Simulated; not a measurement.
# K2LuF5, PBE: a self-consistent calculation at fixed positions

Program: an electronic-structure code (development build), plane waves with its own PAW datasets. The cell is a known structure type with other elements put in, at an estimated volume. It was generated, and needn't be a real material.

## Input

Lengths are in Å, energies in eV and positions fractional. Keys for the starting density, mixing and convergence are left out.

```yaml
crystal:
  lattice:
    - [6.036113, 0.0, 0.0]
    - [0.0, 6.036113, 0.0]
    - [0.0, 0.0, 3.743098]
  atoms:
    - { symbol: K, position: [0.0, 0.5, 0.5] }
    - { symbol: K, position: [0.5, 0.0, 0.5] }
    - { symbol: Lu, position: [0.0, 0.0, 0.0] }
    - { symbol: F, position: [0.0, 0.0, 0.5] }
    - { symbol: F, position: [0.219, 0.219, 0.0] }
    - { symbol: F, position: [0.781, 0.219, 0.0] }
    - { symbol: F, position: [0.781, 0.781, 0.0] }
    - { symbol: F, position: [0.219, 0.781, 0.0] }
kpoints:
  mp_grid: { grid: [3, 3, 5], shift: [0.5, 0.5, 0.5] }
magnetization:
  spin_polarized: false
scf:
  occupations: { method: fermi_dirac }
  lower_state_search: "off"
hamiltonian:
  pseudopotentials: { kind: paw }
  xc: pbe
basis:
  ecutwfc: 420
```

## Result

- Free energy: -21858.0147 eV per cell, -2732.2518 eV per atom (its zero depends on the PAW datasets)
- Energy extrapolated to zero smearing: -21858.0147 eV per cell
- Valence electrons: 78
- k-points at the start of the run: 9
- Spin: not polarised

Electrons near each atom are the smooth valence density's integral over a sphere (radii in Å: K 1.40, Lu 1.40, F 0.96). The spheres may overlap, only waves up to 11 Å⁻¹ are summed, and the values aren't ionic charges.

| Atom | Electrons |
|---|---|
| K 1 | 7.82 |
| K 2 | 7.82 |
| Lu 3 | 25.25 |
| F 4 | 6.97 |
| F 5 | 6.82 |
| F 6 | 6.82 |
| F 7 | 6.82 |
| F 8 | 6.82 |

Long-wave Fourier components of the smooth valence density, as its integral over the cell times exp(-iG·r), in electrons:

| h k l | d, Å | Re | Im |
|---|---|---|---|
| 0 1 0 | 6.036 | 34.1 | 0.00 |
| 1 0 0 | 6.036 | 34.1 | 0.00 |
| 1 1 0 | 4.268 | 14.6 | 0.00 |
| 1 -1 0 | 4.268 | 14.6 | 0.00 |
| 0 0 1 | 3.743 | 25.9 | 0.00 |
| 0 1 1 | 3.181 | 16.6 | 0.00 |
| 0 1 -1 | 3.181 | 16.6 | 0.00 |
| 1 0 1 | 3.181 | 16.6 | 0.00 |
| 1 0 -1 | 3.181 | 16.6 | 0.00 |
| 0 2 0 | 3.018 | 12.5 | 0.00 |
| 2 0 0 | 3.018 | 12.5 | 0.00 |
| 1 1 1 | 2.814 | 21.7 | 0.00 |
| 1 1 -1 | 2.814 | 21.7 | 0.00 |
| 1 -1 1 | 2.814 | 21.7 | 0.00 |

This state isn't known to be the ground state.
